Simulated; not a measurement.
# Sr2CuO2Cl2, LDA: a self-consistent calculation at fixed positions

Program: an electronic-structure code (development build), plane waves with its own PAW datasets. The cell is disordered. It was generated, and needn't be a real material.

## Input

Lengths are in Å, energies in eV and positions fractional. Keys for the starting density, mixing and convergence are left out.

```yaml
crystal:
  lattice:
    - [5.675639, -0.264133, 0.738234]
    - [-0.013619, 4.514039, -0.781606]
    - [0.135537, 0.242367, 5.328429]
  atoms:
    - { symbol: Sr, position: [0.341548, 0.314431, 0.158669] }
    - { symbol: Sr, position: [0.715027, 0.425228, 0.617339] }
    - { symbol: Cu, position: [0.117883, 0.855825, 0.478864] }
    - { symbol: O, position: [0.913203, 0.073098, 0.229451] }
    - { symbol: O, position: [0.971934, 0.169757, 0.899672] }
    - { symbol: Cl, position: [0.648989, 0.824125, 0.087258] }
    - { symbol: Cl, position: [0.306217, 0.760509, 0.838902] }
kpoints:
  mp_grid: { grid: [3, 4, 4], shift: [0.5, 0.0, 0.5] }
magnetization:
  spin_polarized: false
scf:
  occupations: { method: fermi_dirac }
  lower_state_search: "off"
hamiltonian:
  pseudopotentials: { kind: paw }
  xc: lda
basis:
  ecutwfc: 420
```

## Result

- Free energy: -16642.0495 eV per cell, -2377.4356 eV per atom (its zero depends on the PAW datasets)
- Energy extrapolated to zero smearing: -16641.9974 eV per cell
- Valence electrons: 65
- k-points at the start of the run: 24
- Spin: not polarised

Electrons near each atom are the smooth valence density's integral over a sphere (radii in Å: Sr 1.40, Cu 1.40, O 0.95, Cl 1.28). The spheres may overlap, only waves up to 11 Å⁻¹ are summed, and the values aren't ionic charges.

| Atom | Electrons |
|---|---|
| Sr 1 | 8.13 |
| Sr 2 | 8.04 |
| Cu 3 | 18.29 |
| O 4 | 5.44 |
| O 5 | 5.39 |
| Cl 6 | 6.31 |
| Cl 7 | 6.24 |

Long-wave Fourier components of the smooth valence density, as the integral over the cell of the density times exp(-iG·r), in electrons:

| h k l | d, Å | Re | Im |
|---|---|---|---|
| 1 0 0 | 5.655 | 12.1 | -7.70 |
| 0 0 1 | 5.238 | -5.47 | -3.86 |
| 0 1 0 | 4.539 | 11.6 | 6.83 |
| 1 0 1 | 4.154 | -13.6 | 4.66 |
| 0 1 -1 | 3.647 | -0.62 | -4.79 |
| 1 -1 0 | 3.634 | 4.89 | -7.96 |
| 1 0 -1 | 3.593 | -9.04 | 6.65 |
| 1 1 0 | 3.453 | 23.1 | -3.12 |
| 1 -1 1 | 3.286 | 8.54 | 15.2 |
| 0 1 1 | 3.248 | -4.98 | -17.2 |
| 1 1 -1 | 2.884 | -24.8 | -5.46 |
| 1 1 1 | 2.882 | -7.15 | 2.00 |
| 2 0 0 | 2.828 | -1.73 | -7.83 |
| 1 -1 -1 | 2.755 | 3.12 | 31.2 |

This state isn't known to be the ground state.
